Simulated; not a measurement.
# Li2B2Dy6, r2SCAN +U: a self-consistent calculation at fixed positions

Program: an electronic-structure code (development build), plane waves with its own PAW datasets. The cell is a known structure type with other elements put in, at an estimated volume. It was generated, and needn't be a real material.

## Input

Lengths are in Å, energies in eV and positions fractional. Keys for the starting density, mixing and convergence are left out.

```yaml
crystal:
  lattice:
    - [2.49166985, -5.5898271, 0.0]
    - [0.0, 3.35024232, -5.12157229]
    - [7.51595314, 0.0, 0.0]
  atoms:
    - { symbol: Li, position: [0.0, 0.0, 0.0] }
    - { symbol: Li, position: [0.0, 0.5, 0.5] }
    - { symbol: B, position: [0.5, 0.75, 0.75] }
    - { symbol: B, position: [0.5, 0.25, 0.25] }
    - { symbol: Dy, position: [0.986, 0.75, 0.75], spin: 5.0 }
    - { symbol: Dy, position: [0.5, 0.236, 0.75], spin: 5.0 }
    - { symbol: Dy, position: [0.014, 0.264, 0.75], spin: 5.0 }
    - { symbol: Dy, position: [0.014, 0.25, 0.25], spin: 5.0 }
    - { symbol: Dy, position: [0.5, 0.764, 0.25], spin: 5.0 }
    - { symbol: Dy, position: [0.986, 0.736, 0.25], spin: 5.0 }
kpoints:
  mp_grid: { grid: [4, 4, 3], shift: [0.0, 0.0, 0.0] }
magnetization:
  spin_polarized: true
scf:
  occupations: { method: cold, width: 0.0159 }
hamiltonian:
  pseudopotentials: { kind: paw }
  xc: r2scan
  hubbard:
    projectors: all-electron-ortho-atomic
    sites: [{ species: Dy, l: f, u_eff: 4.95 }]
basis:
  ecutwfc: 500
```

## Result

- Free energy: -64418.0310 eV per cell, -6441.8031 eV per atom (its zero depends on the PAW datasets)
- Energy extrapolated to zero smearing: -64418.0310 eV per cell
- Valence electrons: 132
- k-points at the start of the run: 26 (the crystal's symmetry wasn't imposed)
- Spin: collinear
- Total spin moment of the cell: about 35.6 μB

Electrons near each atom are the smooth valence density's integral over a sphere (radii in Å: Li 1.40, B 1.15, Dy 1.40). The spheres may overlap, only waves up to 11 Å⁻¹ are summed, and the values aren't ionic charges. The spin moments are the program's own, from other spheres that don't overlap.

| Atom | Electrons | Spin moment, μB |
|---|---|---|
| Li 1 | 3.99 | 0.31 |
| Li 2 | 3.99 | 0.31 |
| B 3 | 2.18 | -0.04 |
| B 4 | 2.18 | -0.04 |
| Dy 5 | 17.95 | 5.21 |
| Dy 6 | 17.95 | 5.21 |
| Dy 7 | 17.95 | 5.21 |
| Dy 8 | 17.95 | 5.21 |
| Dy 9 | 17.95 | 5.21 |
| Dy 10 | 17.95 | 5.21 |

Long-wave Fourier components of the smooth valence density, as its integral over the cell times exp(-iG·r), in electrons:

| h k l | d, Å | Re | Im |
|---|---|---|---|
| 1 0 0 | 4.678 | 32.0 | 0.00 |
| 0 1 1 | 4.678 | 32.0 | 0.00 |
| 1 -1 1 | 4.678 | 32.0 | 0.00 |
| 0 1 -1 | 3.627 | -20.0 | 0.00 |
| 1 -1 -1 | 3.627 | -20.0 | 0.00 |
| 1 0 2 | 3.627 | -20.0 | 0.00 |
| 0 0 2 | 3.317 | -79.6 | 0.00 |
| 1 1 1 | 3.060 | -18.7 | 0.00 |
| 1 -2 0 | 3.060 | -18.7 | 0.00 |
| 2 -1 1 | 3.060 | -18.7 | 0.00 |
| 1 1 0 | 2.779 | -8.22 | 0.00 |
| 1 -2 1 | 2.779 | 8.22 | -0.01 |
| 1 1 2 | 2.779 | 8.22 | -0.01 |
| 2 -1 0 | 2.779 | 8.22 | 0.00 |

This state isn't known to be the ground state. An open f shell has many self-consistent states, and a run often ends in a higher one.
